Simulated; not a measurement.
# P2Ir2Ba, PBE: a self-consistent calculation at fixed positions

Program: an electronic-structure code (development build), plane waves with its own PAW datasets. The cell is strained, with displaced atoms. It was generated, and needn't be a real material.

## Input

Lengths are in Å, energies in eV and positions fractional. Keys for the starting density, mixing and convergence are left out.

```yaml
crystal:
  lattice:
    - [0.005315, 4.01773, -0.00164]
    - [3.946652, 0.005315, 0.008634]
    - [1.96223, 2.014135, -6.278781]
  atoms:
    - { symbol: P, position: [0.3522, 0.359839, 0.280798] }
    - { symbol: P, position: [0.606826, 0.652853, 0.707738] }
    - { symbol: Ir, position: [0.718322, 0.22635, 0.505819] }
    - { symbol: Ir, position: [0.278574, 0.763509, 0.491719] }
    - { symbol: Ba, position: [0.972647, 0.995089, 0.021938] }
kpoints:
  mp_grid: { grid: [5, 5, 3], shift: [0.0, 0.0, 0.5] }
magnetization:
  spin_polarized: false
scf:
  occupations: { method: fermi_dirac, width: 0.0311 }
  lower_state_search: "off"
hamiltonian:
  pseudopotentials: { kind: paw }
  xc: pbe
basis:
  ecutwfc: 420
```

## Result

- Free energy: -31335.1419 eV per cell, -6267.0284 eV per atom (its zero depends on the PAW datasets)
- Energy extrapolated to zero smearing: -31335.1370 eV per cell
- Valence electrons: 54
- k-points at the start of the run: 38
- Spin: not polarised

Electrons near each atom are the smooth valence density's integral over a sphere (radii in Å: P 1.39, Ir 1.40, Ba 1.40). The spheres may overlap, only waves up to 11 Å⁻¹ are summed, and the values aren't ionic charges.

| Atom | Electrons |
|---|---|
| P 1 | 4.99 |
| P 2 | 5.18 |
| Ir 3 | 16.28 |
| Ir 4 | 16.32 |
| Ba 5 | 7.41 |

Long-wave Fourier components of the smooth valence density, as its integral over the cell times exp(-iG·r), in electrons:

| h k l | d, Å | Re | Im |
|---|---|---|---|
| 0 0 1 | 6.282 | -24.1 | -1.33 |
| 1 0 1 | 3.828 | 5.61 | -0.23 |
| 1 0 0 | 3.826 | -3.43 | 0.33 |
| 0 1 0 | 3.770 | 4.47 | 0.36 |
| 0 1 1 | 3.760 | -0.30 | -0.58 |
| 0 0 2 | 3.141 | 20.5 | -0.95 |
| 1 0 2 | 2.901 | 4.15 | 0.22 |
| 1 0 -1 | 2.898 | 10.2 | 1.22 |
| 0 1 -1 | 2.879 | 2.83 | 0.22 |
| 0 1 2 | 2.866 | 6.30 | -0.63 |
| 1 1 1 | 2.819 | -11.9 | -0.30 |
| 1 -1 0 | 2.812 | -12.6 | 1.38 |
| 1 1 0 | 2.575 | 18.1 | 1.11 |
| 1 -1 1 | 2.570 | 18.4 | -0.42 |

This state isn't known to be the ground state.
